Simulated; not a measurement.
# SnSe4Cu2Hg, PBE: a self-consistent calculation at fixed positions

Program: an electronic-structure code (development build), plane waves with its own PAW datasets. The cell is a slab in vacuum. It was generated, and needn't be a real material.

## Input

Lengths are in Å, energies in eV and positions fractional. Keys for the starting density, mixing and convergence are left out.

```yaml
crystal:
  lattice:
    - [5.945313, 0.0, 0.0]
    - [2.965115, 6.46068, 0.0]
    - [0.0, 0.0, 18.004485]
  atoms:
    - { symbol: Sn, position: [0.653889, 0.758578, 0.167558] }
    - { symbol: Se, position: [0.559314, 0.421168, 0.20723] }
    - { symbol: Se, position: [0.802149, 0.885936, 0.296733] }
    - { symbol: Se, position: [0.894811, 0.627509, 0.065692] }
    - { symbol: Se, position: [0.202524, 0.093155, 0.127474] }
    - { symbol: Cu, position: [0.935296, 0.131354, 0.265288] }
    - { symbol: Cu, position: [0.369158, 0.391985, 0.091413] }
    - { symbol: Hg, position: [0.015234, 0.950255, 0.021227] }
kpoints:
  mp_grid: { grid: [4, 3, 1], shift: [0.5, 0.5, 0.0] }
magnetization:
  spin_polarized: false
scf:
  occupations: { method: fermi_dirac }
  lower_state_search: "off"
hamiltonian:
  pseudopotentials: { kind: paw }
  xc: pbe
basis:
  ecutwfc: 420
```

## Result

- Free energy: -54962.1166 eV per cell, -6870.2646 eV per atom (its zero depends on the PAW datasets)
- Energy extrapolated to zero smearing: -54962.0438 eV per cell
- Valence electrons: 136
- k-points at the start of the run: 6
- Spin: not polarised

Electrons near each atom are the smooth valence density's integral over a sphere (radii in Å: Sn 1.40, Se 1.40, Cu 1.40, Hg 1.40). The spheres may overlap, only waves up to 11 Å⁻¹ are summed, and the values aren't ionic charges.

| Atom | Electrons |
|---|---|
| Sn 1 | 12.25 |
| Se 2 | 14.88 |
| Se 3 | 14.87 |
| Se 4 | 15.12 |
| Se 5 | 14.82 |
| Cu 6 | 18.26 |
| Cu 7 | 18.15 |
| Hg 8 | 18.47 |

Long-wave Fourier components of the smooth valence density, as its integral over the cell times exp(-iG·r), in electrons:

| h k l | d, Å | Re | Im |
|---|---|---|---|
| 0 0 1 | 18.005 | 65.3 | -91.6 |
| 0 0 2 | 9.002 | -14.9 | -55.1 |
| 0 1 0 | 6.461 | 16.0 | -1.50 |
| 0 1 1 | 6.081 | -10.0 | -7.44 |
| 0 1 -1 | 6.081 | 3.82 | 12.5 |
| 0 0 3 | 6.002 | 1.42 | -11.3 |
| 1 0 0 | 5.403 | 21.1 | 15.5 |
| 1 1 0 | 5.399 | 14.6 | 11.2 |
| 0 1 2 | 5.249 | -12.1 | 29.6 |
| 0 1 -2 | 5.249 | -1.60 | -4.99 |
| 1 0 1 | 5.175 | 29.3 | -17.1 |
| 1 0 -1 | 5.175 | -8.69 | -6.94 |
| 1 1 1 | 5.171 | 3.95 | -5.21 |
| 1 1 -1 | 5.171 | -2.18 | 15.0 |

This state isn't known to be the ground state.
